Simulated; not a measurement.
# Pt2CdSr2, a composed functional: a self-consistent calculation at fixed positions

Program: an electronic-structure code (development build), plane waves with its own PAW datasets. The cell is strained, with displaced atoms. It was generated, and needn't be a real material.

## Input

Lengths are in Å, energies in eV and positions fractional. Keys for the starting density, mixing and convergence are left out.

```yaml
crystal:
  lattice:
    - [-2.264966, 2.955455, 4.634106]
    - [4.547685, 0.010267, 0.002178]
    - [2.27833, 2.893631, -4.587535]
  atoms:
    - { symbol: Pt, position: [0.730163, 0.498049, 0.733052] }
    - { symbol: Pt, position: [0.264401, 0.506998, 0.257115] }
    - { symbol: Cd, position: [0.989282, 0.98945, 0.995142] }
    - { symbol: Sr, position: [0.710581, 0.194185, 0.319237] }
    - { symbol: Sr, position: [0.309106, 0.789048, 0.699199] }
kpoints:
  mp_grid: { grid: [2, 3, 2], shift: [0, 0, 0] }
magnetization:
  spin_polarized: false
scf:
  occupations: { method: fermi_dirac }
hamiltonian:
  pseudopotentials: { kind: paw }
  xc:
    exchange: pbe
    correlation: pbe
    exx: { coeff: 0.427, omega: 0.125 }
basis:
  ecutwfc: 420
```

## Result

The hybrid ran on the mesh above. Its free energy and density were then corrected to a 4×5×4 mesh, by adding the change that a PBE run showed between the two meshes.

- Free energy: -40415.5843 eV per cell, -8083.1169 eV per atom (its zero depends on the PAW datasets)
- Valence electrons: 76
- k-points at the start of the run: 8
- Spin: not polarised

Electrons near each atom are the smooth valence density's integral over a sphere (radii in Å: Pt 1.40, Cd 1.40, Sr 1.40). The spheres may overlap, only waves up to 11 Å⁻¹ are summed, and the values aren't ionic charges.

| Atom | Electrons |
|---|---|
| Pt 1 | 17.06 |
| Pt 2 | 17.04 |
| Cd 3 | 18.90 |
| Sr 4 | 8.05 |
| Sr 5 | 8.05 |

Long-wave Fourier components of the smooth valence density, as its integral over the cell times exp(-iG·r), in electrons:

| h k l | d, Å | Re | Im |
|---|---|---|---|
| 1 0 0 | 4.975 | 9.41 | 1.36 |
| 0 0 1 | 4.904 | 9.49 | 0.75 |
| 1 0 -1 | 4.612 | 35.4 | 0.25 |
| 0 1 0 | 4.080 | -7.88 | 1.69 |
| 1 -1 -1 | 4.077 | -6.86 | -0.80 |
| 0 1 1 | 3.598 | 6.38 | 1.55 |
| 1 -1 0 | 3.582 | 5.88 | 1.35 |
| 1 0 1 | 2.924 | 1.20 | -0.79 |
| 1 1 0 | 2.851 | 22.8 | 1.67 |
| 2 -1 -1 | 2.841 | 21.8 | -0.23 |
| 1 -1 -2 | 2.822 | 20.5 | -0.81 |
| 0 1 -1 | 2.817 | 20.5 | 1.14 |
| 2 0 -1 | 2.739 | 16.7 | 0.85 |
| 1 0 -2 | 2.704 | 18.7 | 0.49 |

This state isn't known to be the ground state.
